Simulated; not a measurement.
# NiN2Zr2, PBE +U: a self-consistent calculation at fixed positions

Program: an electronic-structure code (development build), plane waves with its own PAW datasets. The cell is a known structure type with other elements put in, then strained and with its atoms displaced. It was generated, and needn't be a real material.

## Input

Lengths are in Å, energies in eV and positions fractional. Keys for the starting density, mixing and convergence are left out.

```yaml
crystal:
  lattice:
    - [3.333983, 3.53304, 0.044876]
    - [3.387476, -3.586532, 0.020079]
    - [-0.032478, -0.012398, -3.599255]
  atoms:
    - { symbol: Ni, position: [0.996918, 0.984231, 0.021427], spin: 2.0 }
    - { symbol: "N", position: [0.246134, 0.74343, 0.980472] }
    - { symbol: "N", position: [0.751857, 0.239168, 0.006764] }
    - { symbol: Zr, position: [0.257063, 0.252822, 0.487806] }
    - { symbol: Zr, position: [0.763295, 0.742174, 0.485714] }
kpoints:
  mp_grid: { grid: [4, 4, 5], shift: [0.5, 0.5, 0.5] }
magnetization:
  spin_polarized: true
scf:
  occupations: { method: fermi_dirac }
  lower_state_search: "off"
hamiltonian:
  pseudopotentials: { kind: paw }
  xc: pbe
  hubbard:
    projectors: all-electron-ortho-atomic
    sites: [{ species: Ni, l: d, u_eff: 2.56 }]
basis:
  ecutwfc: 420
```

## Result

- Free energy: -14970.6556 eV per cell, -2994.1311 eV per atom (its zero depends on the PAW datasets)
- Energy extrapolated to zero smearing: -14970.6025 eV per cell
- Valence electrons: 52
- k-points at the start of the run: 40
- Spin: collinear, with every site's spin moment under 0.01 μB

Electrons near each atom are the smooth valence density's integral over a sphere (radii in Å: Ni 1.38, N 1.02, Zr 1.40). The spheres may overlap, only waves up to 11 Å⁻¹ are summed, and the values aren't ionic charges.

| Atom | Electrons |
|---|---|
| Ni 1 | 19.18 |
| N 2 | 4.61 |
| N 3 | 4.58 |
| Zr 4 | 9.80 |
| Zr 5 | 9.88 |

Eigenvalues of the Hubbard occupation matrices (spin up; spin down):

- Ni 1 3d: 0.72 0.87 0.90 0.93 0.94; 0.72 0.87 0.90 0.93 0.94

Long-wave Fourier components of the smooth valence density, as its integral over the cell times exp(-iG·r), in electrons:

| h k l | d, Å | Re | Im |
|---|---|---|---|
| 0 1 0 | 4.925 | 15.6 | 1.60 |
| 1 0 0 | 4.849 | 16.6 | 0.30 |
| 0 0 1 | 3.599 | 8.27 | -2.86 |
| 1 -1 0 | 3.559 | 20.8 | -1.91 |
| 1 1 0 | 3.360 | 8.44 | 2.80 |
| 0 1 -1 | 2.918 | 13.9 | 3.13 |
| 1 0 -1 | 2.916 | 12.4 | 2.16 |
| 0 1 1 | 2.894 | 13.3 | -0.51 |
| 1 0 1 | 2.865 | 13.6 | -1.54 |
| 1 -1 -1 | 2.540 | -2.56 | 2.77 |
| 1 -1 1 | 2.522 | -2.88 | -2.67 |
| 1 1 -1 | 2.479 | 26.3 | 1.99 |
| 0 2 0 | 2.462 | -2.46 | 1.55 |
| 1 1 1 | 2.433 | 26.2 | 0.63 |

This state isn't known to be the ground state.
